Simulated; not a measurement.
# TeK2Cl6, PBE: a self-consistent calculation at fixed positions

Program: an electronic-structure code (development build), plane waves with its own PAW datasets. The cell matches entry 1010188 of the Crystallography Open Database, at 0.982 times its volume per atom.

## Input

Lengths are in Å, energies in eV and positions fractional. Keys for the starting density, mixing and convergence are left out.

```yaml
crystal:
  lattice:
    - [0.0, 7.125583, 0.0]
    - [7.125583, 0.0, 0.0]
    - [3.562791, 3.562791, -5.038592]
  atoms:
    - { symbol: Te, position: [0.0, 0.0, 0.0] }
    - { symbol: K, position: [0.25, 0.75, 0.5] }
    - { symbol: K, position: [0.75, 0.25, 0.5] }
    - { symbol: Cl, position: [0.25, 0.25, 0.5] }
    - { symbol: Cl, position: [0.75, 0.75, 0.5] }
    - { symbol: Cl, position: [0.251, 0.251, 0.0] }
    - { symbol: Cl, position: [0.251, 0.749, 0.0] }
    - { symbol: Cl, position: [0.749, 0.749, 0.0] }
    - { symbol: Cl, position: [0.749, 0.251, 0.0] }
kpoints:
  mp_grid: { grid: [3, 3, 4], shift: [0.0, 0.0, 0.0] }
magnetization:
  spin_polarized: false
scf:
  occupations: { method: fermi_dirac, width: 0.0258 }
  lower_state_search: "off"
hamiltonian:
  pseudopotentials: { kind: paw }
  xc: pbe
basis:
  ecutwfc: 420
```

## Result

- Free energy: -16543.6557 eV per cell, -1838.1840 eV per atom (its zero depends on the PAW datasets)
- Energy extrapolated to zero smearing: -16543.6557 eV per cell
- Valence electrons: 76
- k-points at the start of the run: 14
- Spin: not polarised

Electrons near each atom are the smooth valence density's integral over a sphere (radii in Å: Te 1.40, K 1.40, Cl 1.28). The spheres may overlap, only waves up to 11 Å⁻¹ are summed, and the values aren't ionic charges.

| Atom | Electrons |
|---|---|
| Te 1 | 13.90 |
| K 2 | 7.78 |
| K 3 | 7.78 |
| Cl 4 | 6.20 |
| Cl 5 | 6.20 |
| Cl 6 | 6.20 |
| Cl 7 | 6.20 |
| Cl 8 | 6.20 |
| Cl 9 | 6.20 |

Long-wave Fourier components of the smooth valence density, as its integral over the cell times exp(-iG·r), in electrons:

| h k l | d, Å | Re | Im |
|---|---|---|---|
| 0 1 0 | 5.818 | 13.1 | 0.00 |
| 0 1 1 | 5.818 | 13.1 | 0.00 |
| 1 0 0 | 5.818 | 13.1 | 0.00 |
| 1 0 1 | 5.818 | 13.1 | 0.00 |
| 0 0 1 | 5.039 | 9.76 | 0.00 |
| 1 1 1 | 5.038 | 9.76 | 0.00 |
| 1 -1 0 | 5.038 | 9.76 | 0.00 |
| 1 1 2 | 3.563 | 13.2 | 0.00 |
| 1 -1 1 | 3.563 | 13.2 | 0.00 |
| 1 1 0 | 3.563 | 13.2 | 0.00 |
| 1 -1 -1 | 3.563 | 13.2 | 0.00 |
| 0 2 1 | 3.563 | 13.2 | 0.00 |
| 2 0 1 | 3.563 | 13.2 | 0.00 |
| 0 1 2 | 3.038 | 9.21 | 0.00 |

This state isn't known to be the ground state.
